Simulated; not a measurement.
# La2Si6Ir2, PBE: a self-consistent calculation at fixed positions

Program: an electronic-structure code (development build), plane waves with its own PAW datasets. The cell matches entry 1534501 of the Crystallography Open Database, at 0.998 times its volume per atom.

## Input

Lengths are in Å, energies in eV and positions fractional. Keys for the starting density, mixing and convergence are left out.

```yaml
crystal:
  lattice:
    - [0.0, 0.0, 9.82331082]
    - [-4.27508888, 4.27508888, 0.0]
    - [2.13754444, 2.13754444, -4.91165541]
  atoms:
    - { symbol: La, position: [0.0, 0.0, 0.0] }
    - { symbol: La, position: [0.5, 0.5, 0.0] }
    - { symbol: Si, position: [0.0115, 0.75, 0.5] }
    - { symbol: Si, position: [0.5115, 0.25, 0.5] }
    - { symbol: Si, position: [0.0115, 0.25, 0.5] }
    - { symbol: Si, position: [0.5115, 0.75, 0.5] }
    - { symbol: Ir, position: [0.1553, 0.5, 0.0] }
    - { symbol: Ir, position: [0.6553, 0.0, 0.0] }
    - { symbol: Si, position: [0.4112, 0.0, 0.0] }
    - { symbol: Si, position: [0.9112, 0.5, 0.0] }
kpoints:
  mp_grid: { grid: [4, 3, 6], shift: [0.5, 0.0, 0.0] }
magnetization:
  spin_polarized: true
scf:
  occupations: { method: fermi_dirac }
hamiltonian:
  pseudopotentials: { kind: paw }
  xc: pbe
basis:
  ecutwfc: 420
```

## Result

- Free energy: -40194.2684 eV per cell, -4019.4268 eV per atom (its zero depends on the PAW datasets)
- Energy extrapolated to zero smearing: -40194.2196 eV per cell
- Valence electrons: 80
- k-points at the start of the run: 24
- Spin: collinear, with every site's spin moment under 0.01 μB

Electrons near each atom are the smooth valence density's integral over a sphere (radii in Å: La 1.40, Si 1.40, Ir 1.40). The spheres may overlap, only waves up to 11 Å⁻¹ are summed, and the values aren't ionic charges.

| Atom | Electrons |
|---|---|
| La 1 | 8.27 |
| La 2 | 8.27 |
| Si 3 | 3.66 |
| Si 4 | 3.66 |
| Si 5 | 3.66 |
| Si 6 | 3.66 |
| Ir 7 | 16.39 |
| Ir 8 | 16.39 |
| Si 9 | 3.59 |
| Si 10 | 3.59 |

Long-wave Fourier components of the smooth valence density, as its integral over the cell times exp(-iG·r), in electrons:

| h k l | d, Å | Re | Im |
|---|---|---|---|
| 2 0 -1 | 4.912 | -3.36 | -19.7 |
| 1 1 0 | 3.920 | -5.41 | 18.5 |
| 1 1 -1 | 3.920 | -5.41 | 18.5 |
| 1 -1 0 | 3.920 | -5.41 | 18.5 |
| 1 -1 -1 | 3.920 | -5.41 | 18.5 |
| 0 0 1 | 3.023 | 25.9 | 0.00 |
| 0 2 0 | 3.023 | 25.9 | 0.00 |
| 3 1 -2 | 2.599 | 22.7 | 2.23 |
| 3 1 -1 | 2.599 | 22.7 | 2.23 |
| 3 -1 -2 | 2.599 | 22.7 | 2.23 |
| 3 -1 -1 | 2.599 | 22.7 | 2.23 |
| 2 0 0 | 2.574 | 2.52 | -14.7 |
| 2 0 -2 | 2.574 | 2.52 | -14.8 |
| 2 2 -1 | 2.574 | 2.54 | -14.7 |

This state isn't known to be the ground state.
